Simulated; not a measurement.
# LaBr2, r2SCAN: a self-consistent calculation at fixed positions

Program: an electronic-structure code (development build), plane waves with its own PAW datasets. The cell is a known structure type with other elements put in, then strained and with its atoms displaced. It was generated, and needn't be a real material.

## Input

Lengths are in Å, energies in eV and positions fractional. Keys for the starting density, mixing and convergence are left out.

```yaml
crystal:
  lattice:
    - [-3.8e-05, 3.707719, 3.708185]
    - [3.707905, -4.0e-05, 3.708188]
    - [3.707695, 3.707511, 0.00017]
  atoms:
    - { symbol: La, position: [0.999682, 0.994908, 0.006355] }
    - { symbol: Br, position: [0.260084, 0.246748, 0.237851] }
    - { symbol: Br, position: [0.750663, 0.754224, 0.749685] }
kpoints:
  mp_grid: { grid: [4, 4, 4], shift: [0.0, 0.0, 0.0] }
magnetization:
  spin_polarized: false
scf:
  occupations: { method: fermi_dirac }
  lower_state_search: "off"
hamiltonian:
  pseudopotentials: { kind: paw }
  xc: r2scan
basis:
  ecutwfc: 500
```

## Result

- Free energy: -11856.0025 eV per cell, -3952.0008 eV per atom (its zero depends on the PAW datasets)
- Energy extrapolated to zero smearing: -11855.9157 eV per cell
- Valence electrons: 25
- k-points at the start of the run: 36
- Spin: not polarised

Electrons near each atom are the smooth valence density's integral over a sphere (radii in Å: La 1.40, Br 1.40). The spheres may overlap, only waves up to 11 Å⁻¹ are summed, and the values aren't ionic charges.

| Atom | Electrons |
|---|---|
| La 1 | 8.13 |
| Br 2 | 6.15 |
| Br 3 | 6.15 |

Long-wave Fourier components of the smooth valence density, as its integral over the cell times exp(-iG·r), in electrons:

| h k l | d, Å | Re | Im |
|---|---|---|---|
| 0 1 0 | 4.282 | 6.46 | 0.20 |
| 1 0 0 | 4.282 | 5.97 | 0.03 |
| 1 1 1 | 4.282 | 5.95 | -0.04 |
| 0 0 1 | 4.281 | 6.58 | -0.24 |
| 1 1 0 | 3.708 | -2.53 | 0.48 |
| 0 1 1 | 3.708 | -2.51 | -0.33 |
| 1 0 1 | 3.708 | -2.53 | -0.25 |
| 1 2 1 | 2.622 | 7.42 | 0.08 |
| 2 1 1 | 2.622 | 7.42 | -0.15 |
| 1 0 -1 | 2.622 | 7.41 | -0.18 |
| 1 -1 0 | 2.622 | 7.42 | -0.23 |
| 0 1 -1 | 2.622 | 7.43 | 0.04 |
| 1 1 2 | 2.622 | 7.42 | 0.04 |
| 2 2 1 | 2.236 | 2.16 | 0.06 |

This state isn't known to be the ground state.
